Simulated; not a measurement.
# Zn2Cu4Ge2S8, a composed functional: a self-consistent calculation at fixed positions

Program: an electronic-structure code (development build), plane waves with its own PAW datasets. The cell is a known structure type with other elements put in, at an estimated volume. It was generated, and needn't be a real material.

## Input

Lengths are in Å, energies in eV and positions fractional. Keys for the starting density, mixing and convergence are left out.

```yaml
crystal:
  lattice:
    - [7.57377637, 0.0, 0.0]
    - [0.0, 6.46021909, 0.0]
    - [0.0, 0.0, 6.17265727]
  atoms:
    - { symbol: Zn, position: [0.0, 0.6609, 0.4996] }
    - { symbol: Zn, position: [0.5, 0.3391, 0.9996] }
    - { symbol: Cu, position: [0.25186, 0.17587, 0.49469] }
    - { symbol: Cu, position: [0.24814, 0.82413, 0.99469] }
    - { symbol: Cu, position: [0.74814, 0.17587, 0.49469] }
    - { symbol: Cu, position: [0.75186, 0.82413, 0.99469] }
    - { symbol: Ge, position: [0.0, 0.32461, 0.0008] }
    - { symbol: Ge, position: [0.5, 0.67539, 0.5008] }
    - { symbol: S, position: [0.2345, 0.1606, 0.1266] }
    - { symbol: S, position: [0.2655, 0.8394, 0.6266] }
    - { symbol: S, position: [0.7655, 0.1606, 0.1266] }
    - { symbol: S, position: [0.7345, 0.8394, 0.6266] }
    - { symbol: S, position: [0.0, 0.3117, 0.6455] }
    - { symbol: S, position: [0.5, 0.6883, 0.1455] }
    - { symbol: S, position: [0.0, 0.6487, 0.1116] }
    - { symbol: S, position: [0.5, 0.3513, 0.6116] }
kpoints:
  mp_grid: { grid: [3, 3, 3], shift: [0.5, 0.0, 0.0] }
magnetization:
  spin_polarized: false
scf:
  occupations: { method: fermi_dirac }
  lower_state_search: "off"
hamiltonian:
  pseudopotentials: { kind: paw }
  xc: { exchange: rpbe, correlation: vwn5 }
basis:
  ecutwfc: 420
```

## Result

- Free energy: -49426.5577 eV per cell, -3089.1599 eV per atom (its zero depends on the PAW datasets)
- Energy extrapolated to zero smearing: -49426.5573 eV per cell
- Valence electrons: 176
- k-points at the start of the run: 8
- Spin: not polarised

Electrons near each atom are the smooth valence density's integral over a sphere (radii in Å: Zn 1.40, Cu 1.40, Ge 1.40, S 1.32). The spheres may overlap, only waves up to 11 Å⁻¹ are summed, and the values aren't ionic charges.

| Atom | Electrons |
|---|---|
| Zn 1 | 11.25 |
| Zn 2 | 11.25 |
| Cu 3 | 18.81 |
| Cu 4 | 18.81 |
| Cu 5 | 18.81 |
| Cu 6 | 18.81 |
| Ge 7 | 13.52 |
| Ge 8 | 13.52 |
| S 9 | 5.56 |
| S 10 | 5.56 |
| S 11 | 5.56 |
| S 12 | 5.56 |
| S 13 | 5.58 |
| S 14 | 5.58 |
| S 15 | 5.57 |
| S 16 | 5.57 |

Long-wave Fourier components of the smooth valence density, as its integral over the cell times exp(-iG·r), in electrons:

| h k l | d, Å | Re | Im |
|---|---|---|---|
| 0 1 0 | 6.460 | 9.96 | 0.00 |
| 1 1 0 | 4.915 | 0.00 | -5.52 |
| 1 -1 0 | 4.915 | 0.00 | 5.52 |
| 1 0 1 | 4.785 | 6.39 | -0.08 |
| 1 0 -1 | 4.785 | 6.39 | 0.08 |
| 0 1 1 | 4.463 | -1.63 | 22.3 |
| 0 1 -1 | 4.463 | 1.63 | 22.3 |
| 1 1 1 | 3.845 | -0.52 | 0.12 |
| 1 1 -1 | 3.845 | -0.52 | -0.12 |
| 1 -1 1 | 3.845 | -0.52 | 0.12 |
| 1 -1 -1 | 3.845 | -0.52 | -0.12 |
| 2 0 0 | 3.787 | -23.5 | 0.00 |
| 2 1 0 | 3.267 | -57.9 | 0.00 |
| 2 -1 0 | 3.267 | -57.9 | 0.00 |

This state isn't known to be the ground state.
